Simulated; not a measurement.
# Pt6In2, PBE: a self-consistent calculation at fixed positions

Program: an electronic-structure code (development build), plane waves with its own PAW datasets. The cell is a known structure type with other elements put in, at an estimated volume. It was generated, and needn't be a real material.

## Input

Lengths are in Å, energies in eV and positions fractional. Keys for the starting density, mixing and convergence are left out.

```yaml
crystal:
  lattice:
    - [0.0, 0.0, 6.438946]
    - [5.184639, -3.671329, 3.219473]
    - [5.184639, 3.671329, -3.219473]
  atoms:
    - { symbol: Pt, position: [0.5, 0.0, 0.5] }
    - { symbol: Pt, position: [0.0, 0.0, 0.5] }
    - { symbol: Pt, position: [0.5, 0.5, 0.0] }
    - { symbol: Pt, position: [0.0, 0.5, 0.0] }
    - { symbol: In, position: [0.5, 0.0, 0.0] }
    - { symbol: Pt, position: [0.5, 0.5, 0.5] }
    - { symbol: Pt, position: [0.0, 0.5, 0.5] }
    - { symbol: In, position: [0.0, 0.0, 0.0] }
kpoints:
  mp_grid: { grid: [4, 3, 3], shift: [0.5, 0.0, 0.0] }
magnetization:
  spin_polarized: false
scf:
  occupations: { method: fermi_dirac }
  lower_state_search: "off"
hamiltonian:
  pseudopotentials: { kind: paw }
  xc: pbe
basis:
  ecutwfc: 420
```

## Result

- Free energy: -86321.4076 eV per cell, -10790.1759 eV per atom (its zero depends on the PAW datasets)
- Energy extrapolated to zero smearing: -86321.1667 eV per cell
- Valence electrons: 134
- k-points at the start of the run: 12
- Spin: not polarised

Electrons near each atom are the smooth valence density's integral over a sphere (radii in Å: Pt 1.40, In 1.40). The spheres may overlap, only waves up to 11 Å⁻¹ are summed, and the values aren't ionic charges.

| Atom | Electrons |
|---|---|
| Pt 1 | 16.42 |
| Pt 2 | 16.42 |
| Pt 3 | 16.42 |
| Pt 4 | 16.42 |
| In 5 | 11.14 |
| Pt 6 | 16.38 |
| Pt 7 | 16.38 |
| In 8 | 11.14 |

Long-wave Fourier components of the smooth valence density, as its integral over the cell times exp(-iG·r), in electrons:

| h k l | d, Å | Re | Im |
|---|---|---|---|
| 0 0 1 | 5.992 | -9.55 | 0.00 |
| 0 1 0 | 5.992 | -9.55 | 0.00 |
| 0 1 1 | 5.185 | -9.30 | 0.00 |
| 0 1 -1 | 3.671 | -7.97 | 0.00 |
| 2 1 -1 | 3.220 | -7.16 | 0.00 |
| 0 1 2 | 3.127 | -7.00 | 0.00 |
| 0 2 1 | 3.127 | -7.00 | 0.00 |
| 0 0 2 | 2.996 | 79.6 | 0.00 |
| 0 2 0 | 2.996 | 79.6 | 0.00 |
| 2 1 0 | 2.836 | -6.25 | 0.00 |
| 2 2 -1 | 2.836 | -6.24 | 0.00 |
| 2 0 -1 | 2.836 | -6.25 | 0.00 |
| 2 1 -2 | 2.836 | -6.24 | 0.00 |
| 2 0 -2 | 2.735 | 72.9 | 0.00 |

This state isn't known to be the ground state.
